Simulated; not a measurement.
# F6MgNi, PBE with spin-orbit coupling: a self-consistent calculation at fixed positions

Program: an electronic-structure code (development build), plane waves with its own PAW datasets. The cell is a known structure type with other elements put in, at an estimated volume. It was generated, and needn't be a real material.

## Input

Lengths are in Å, energies in eV and positions fractional. Keys for the starting density, mixing and convergence are left out.

```yaml
crystal:
  lattice:
    - [2.434038, 4.215872, 0.0]
    - [-2.434038, 4.215872, 0.0]
    - [0.0, -2.810581, 4.392344]
  atoms:
    - { symbol: F, position: [0.244, 0.624, 0.775] }
    - { symbol: F, position: [0.907, 0.244, 0.775] }
    - { symbol: F, position: [0.624, 0.907, 0.775] }
    - { symbol: F, position: [0.756, 0.376, 0.225] }
    - { symbol: F, position: [0.093, 0.756, 0.225] }
    - { symbol: F, position: [0.376, 0.093, 0.225] }
    - { symbol: Mg, position: [0.5, 0.5, 0.5] }
    - { symbol: Ni, position: [0.0, 0.0, 0.0], spin: 2, spin_axis: [0.0, -0.53898, 0.84232] }
kpoints:
  mp_grid: { grid: [5, 5, 4], shift: [0.5, 0.5, 0.0] }
magnetization:
  noncollinear: true
  spin_orbit: true
scf:
  occupations: { method: fermi_dirac, width: 0.0255 }
hamiltonian:
  pseudopotentials: { kind: paw_fr }
  xc: pbe
basis:
  ecutwfc: 420
```

## Result

- Free energy: -12614.9654 eV per cell, -1576.8707 eV per atom (its zero depends on the PAW datasets)
- Energy extrapolated to zero smearing: -12614.9654 eV per cell
- Valence electrons: 70
- k-points at the start of the run: 51
- Spin: spinor wavefunctions, with every site's spin moment under 0.01 μB

Electrons near each atom are the smooth valence density's integral over a sphere (radii in Å: F 0.96, Mg 1.40, Ni 1.38). The spheres may overlap, only waves up to 11 Å⁻¹ are summed, and the values aren't ionic charges.

| Atom | Electrons |
|---|---|
| F 1 | 6.69 |
| F 2 | 6.69 |
| F 3 | 6.69 |
| F 4 | 6.69 |
| F 5 | 6.69 |
| F 6 | 6.69 |
| Mg 7 | 9.61 |
| Ni 8 | 19.41 |

Long-wave Fourier components of the smooth valence density, as its integral over the cell times exp(-iG·r), in electrons:

| h k l | d, Å | Re | Im |
|---|---|---|---|
| 0 0 1 | 4.392 | 13.0 | 0.00 |
| 0 1 0 | 4.015 | 8.89 | 0.00 |
| 1 0 0 | 4.015 | 8.89 | 0.00 |
| 1 1 -1 | 4.015 | 8.89 | 0.00 |
| 0 1 -1 | 3.551 | 24.8 | 0.00 |
| 1 0 -1 | 3.551 | 24.8 | 0.00 |
| 1 1 0 | 3.551 | 24.8 | 0.00 |
| 0 1 1 | 2.596 | 16.6 | 0.00 |
| 1 0 1 | 2.596 | 16.6 | 0.00 |
| 1 1 -2 | 2.596 | 16.6 | 0.00 |
| 1 -1 0 | 2.434 | 4.49 | 0.00 |
| 1 2 -1 | 2.434 | 4.49 | 0.00 |
| 2 1 -1 | 2.434 | 4.49 | 0.00 |
| 0 1 -2 | 2.235 | 4.37 | 0.00 |

This state isn't known to be the ground state.
